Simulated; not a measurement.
# Mo2Al2B2, a composed functional: a self-consistent calculation at fixed positions

Program: an electronic-structure code (development build), plane waves with its own PAW datasets. The cell is strained, with displaced atoms. It was generated, and needn't be a real material.

## Input

Lengths are in Å, energies in eV and positions fractional. Keys for the starting density, mixing and convergence are left out.

```yaml
crystal:
  lattice:
    - [3.143412, -0.027133, 0.001957]
    - [1.630773, -6.909462, 0.048905]
    - [-0.00189, 0.021261, -3.215124]
  atoms:
    - { symbol: Mo, position: [0.138096, 0.826995, 0.771991] }
    - { symbol: Mo, position: [0.925554, 0.187329, 0.229407] }
    - { symbol: Al, position: [0.273997, 0.391946, 0.761918] }
    - { symbol: Al, position: [0.644122, 0.616125, 0.249985] }
    - { symbol: B, position: [0.452235, 0.078443, 0.7479] }
    - { symbol: B, position: [0.516696, 0.925556, 0.209787] }
kpoints:
  mp_grid: { grid: [6, 3, 6], shift: [0.5, 0.5, 0.0] }
magnetization:
  spin_polarized: false
scf:
  occupations: { method: fermi_dirac }
  lower_state_search: "off"
hamiltonian:
  pseudopotentials: { kind: paw }
  xc: { exchange: b88, correlation: lyp }
basis:
  ecutwfc: 420
```

## Result

- Free energy: -11332.7016 eV per cell, -1888.7836 eV per atom (its zero depends on the PAW datasets)
- Energy extrapolated to zero smearing: -11332.6742 eV per cell
- Valence electrons: 40
- k-points at the start of the run: 54
- Spin: not polarised

Electrons near each atom are the smooth valence density's integral over a sphere (radii in Å: Mo 1.40, Al 1.40, B 1.15). The spheres may overlap, only waves up to 11 Å⁻¹ are summed, and the values aren't ionic charges.

| Atom | Electrons |
|---|---|
| Mo 1 | 13.17 |
| Mo 2 | 13.04 |
| Al 3 | 2.62 |
| Al 4 | 2.65 |
| B 5 | 3.26 |
| B 6 | 3.34 |

Long-wave Fourier components of the smooth valence density, as the integral over the cell of the density times exp(-iG·r), in electrons:

| h k l | d, Å | Re | Im |
|---|---|---|---|
| 0 1 0 | 6.895 | 11.7 | -0.44 |
| 0 2 0 | 3.447 | -9.12 | 0.98 |
| 0 0 1 | 3.215 | 2.74 | 0.05 |
| 1 1 0 | 3.076 | 10.7 | -3.90 |
| 1 0 0 | 3.053 | 8.86 | -2.98 |
| 0 1 -1 | 2.929 | 12.8 | -0.45 |
| 0 1 1 | 2.899 | -10.5 | 0.80 |
| 1 2 0 | 2.615 | -1.51 | 0.12 |
| 1 -1 0 | 2.574 | -4.23 | 0.43 |
| 0 2 -1 | 2.367 | 6.51 | -0.42 |
| 0 2 1 | 2.335 | -8.01 | 1.11 |
| 0 3 0 | 2.298 | -10.2 | 1.41 |
| 1 1 -1 | 2.227 | 5.98 | -1.46 |
| 1 1 1 | 2.218 | -3.88 | 0.68 |

This state isn't known to be the ground state.
